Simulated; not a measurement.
# Nd2In6O2, PBE: a self-consistent calculation at fixed positions

Program: an electronic-structure code (development build), plane waves with its own PAW datasets. The cell is a known structure type with other elements put in, then strained and with its atoms displaced. It was generated, and needn't be a real material.

## Input

Lengths are in Å, energies in eV and positions fractional. Keys for the starting density, mixing and convergence are left out.

```yaml
crystal:
  lattice:
    - [4.206231, -0.044406, 0.002097]
    - [-0.044217, 4.211469, -0.024893]
    - [0.006516, -0.077681, 13.256391]
  atoms:
    - { symbol: Nd, position: [0.201457, 0.287934, 0.098038] }
    - { symbol: Nd, position: [0.719936, 0.73844, 0.904339] }
    - { symbol: In, position: [0.230381, 0.309347, 0.611657] }
    - { symbol: In, position: [0.749531, 0.734197, 0.385969] }
    - { symbol: In, position: [0.263014, 0.22805, 0.405563] }
    - { symbol: In, position: [0.757539, 0.78503, 0.571987] }
    - { symbol: In, position: [0.233512, 0.248333, 0.800712] }
    - { symbol: In, position: [0.695156, 0.694621, 0.208721] }
    - { symbol: O, position: [0.740781, 0.200714, 0.015345] }
    - { symbol: O, position: [0.268523, 0.722018, 0.005613] }
kpoints:
  mp_grid: { grid: [4, 4, 2], shift: [0.5, 0.5, 0.5] }
magnetization:
  spin_polarized: false
scf:
  occupations: { method: fermi_dirac }
  lower_state_search: "off"
hamiltonian:
  pseudopotentials: { kind: paw }
  xc: pbe
basis:
  ecutwfc: 420
```

## Result

- Free energy: -49382.7744 eV per cell, -4938.2774 eV per atom (its zero depends on the PAW datasets)
- Energy extrapolated to zero smearing: -49382.1972 eV per cell
- Valence electrons: 118
- k-points at the start of the run: 16
- Spin: not polarised

Electrons near each atom are the smooth valence density's integral over a sphere (radii in Å: Nd 1.40, In 1.40, O 0.95). The spheres may overlap, only waves up to 11 Å⁻¹ are summed, and the values aren't ionic charges.

| Atom | Electrons |
|---|---|
| Nd 1 | 11.61 |
| Nd 2 | 11.50 |
| In 3 | 11.62 |
| In 4 | 11.83 |
| In 5 | 11.49 |
| In 6 | 11.58 |
| In 7 | 11.56 |
| In 8 | 11.65 |
| O 9 | 5.59 |
| O 10 | 5.61 |

Long-wave Fourier components of the smooth valence density, as its integral over the cell times exp(-iG·r), in electrons:

| h k l | d, Å | Re | Im |
|---|---|---|---|
| 0 0 1 | 13.256 | 0.09 | -2.83 |
| 0 0 2 | 6.628 | 15.1 | 1.17 |
| 0 0 3 | 4.419 | 1.06 | -0.46 |
| 0 1 0 | 4.210 | -6.38 | 0.28 |
| 1 0 0 | 4.205 | -1.32 | -0.15 |
| 0 1 -1 | 4.027 | -11.7 | -3.67 |
| 1 0 1 | 4.010 | 9.51 | 1.91 |
| 1 0 -1 | 4.008 | -12.0 | -3.96 |
| 0 1 1 | 3.999 | 7.80 | 1.36 |
| 0 1 -2 | 3.573 | 11.2 | -2.21 |
| 1 0 2 | 3.552 | -5.45 | -1.64 |
| 1 0 -2 | 3.550 | 8.18 | 5.53 |
| 0 1 2 | 3.535 | -4.56 | 6.66 |
| 0 0 4 | 3.314 | -18.9 | -5.68 |

This state isn't known to be the ground state.
